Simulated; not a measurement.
# C2PdRb2, B3LYP5: a self-consistent calculation at fixed positions

Program: an electronic-structure code (development build), plane waves with its own PAW datasets. The cell is a known structure type with other elements put in, then strained and with its atoms displaced. It was generated, and needn't be a real material.

## Input

Lengths are in Å, energies in eV and positions fractional. Keys for the starting density, mixing and convergence are left out.

```yaml
crystal:
  lattice:
    - [5.610028, -7.6e-05, -0.136029]
    - [-2.80508, 4.744035, 0.088521]
    - [-0.132373, 0.023043, 5.076225]
  atoms:
    - { symbol: C, position: [0.013068, 0.99945, 0.374474] }
    - { symbol: C, position: [0.999264, 0.003894, 0.621343] }
    - { symbol: Pd, position: [0.990257, 0.993952, 0.996364] }
    - { symbol: Rb, position: [0.351191, 0.676507, 0.281626] }
    - { symbol: Rb, position: [0.66973, 0.331307, 0.724088] }
kpoints:
  mp_grid: { grid: [2, 2, 2], shift: [0, 0, 0] }
magnetization:
  spin_polarized: false
scf:
  occupations: { method: gaussian, width: 0.1643 }
hamiltonian:
  pseudopotentials: { kind: paw }
  xc: b3lyp5
basis:
  ecutwfc: 420
```

## Result

The hybrid ran on the mesh above. Its free energy and density were then corrected to a 4×4×4 mesh, by adding the change that a BLYP run showed between the two meshes.

- Free energy: -14033.7210 eV per cell, -2806.7442 eV per atom (its zero depends on the PAW datasets)
- Valence electrons: 44
- k-points at the start of the run: 8
- Spin: not polarised

Electrons near each atom are the smooth valence density's integral over a sphere (radii in Å: C 1.06, Pd 1.40, Rb 1.40). The spheres may overlap, only waves up to 11 Å⁻¹ are summed, and the values aren't ionic charges.

| Atom | Electrons |
|---|---|
| C 1 | 4.36 |
| C 2 | 4.37 |
| Pd 3 | 17.81 |
| Rb 4 | 7.46 |
| Rb 5 | 7.46 |

Long-wave Fourier components of the smooth valence density, as its integral over the cell times exp(-iG·r), in electrons:

| h k l | d, Å | Re | Im |
|---|---|---|---|
| 0 0 1 | 5.071 | 8.22 | 0.33 |
| 1 0 0 | 4.826 | 15.1 | 1.12 |
| 1 -1 0 | 4.825 | 15.7 | 0.42 |
| 0 1 0 | 4.744 | 15.9 | 0.65 |
| 1 -1 -1 | 3.582 | 1.62 | 0.34 |
| 1 0 -1 | 3.566 | 18.8 | 0.27 |
| 0 1 1 | 3.480 | 18.6 | 0.38 |
| 0 1 -1 | 3.449 | 1.24 | 0.34 |
| 1 0 1 | 3.430 | 1.67 | 1.78 |
| 1 -1 1 | 3.415 | 18.0 | 0.12 |
| 2 -1 0 | 2.802 | 22.7 | -0.16 |
| 1 1 0 | 2.755 | 22.2 | 0.21 |
| 1 -2 0 | 2.754 | 22.3 | -0.35 |
| 0 0 2 | 2.536 | 4.13 | 0.69 |

This state isn't known to be the ground state.
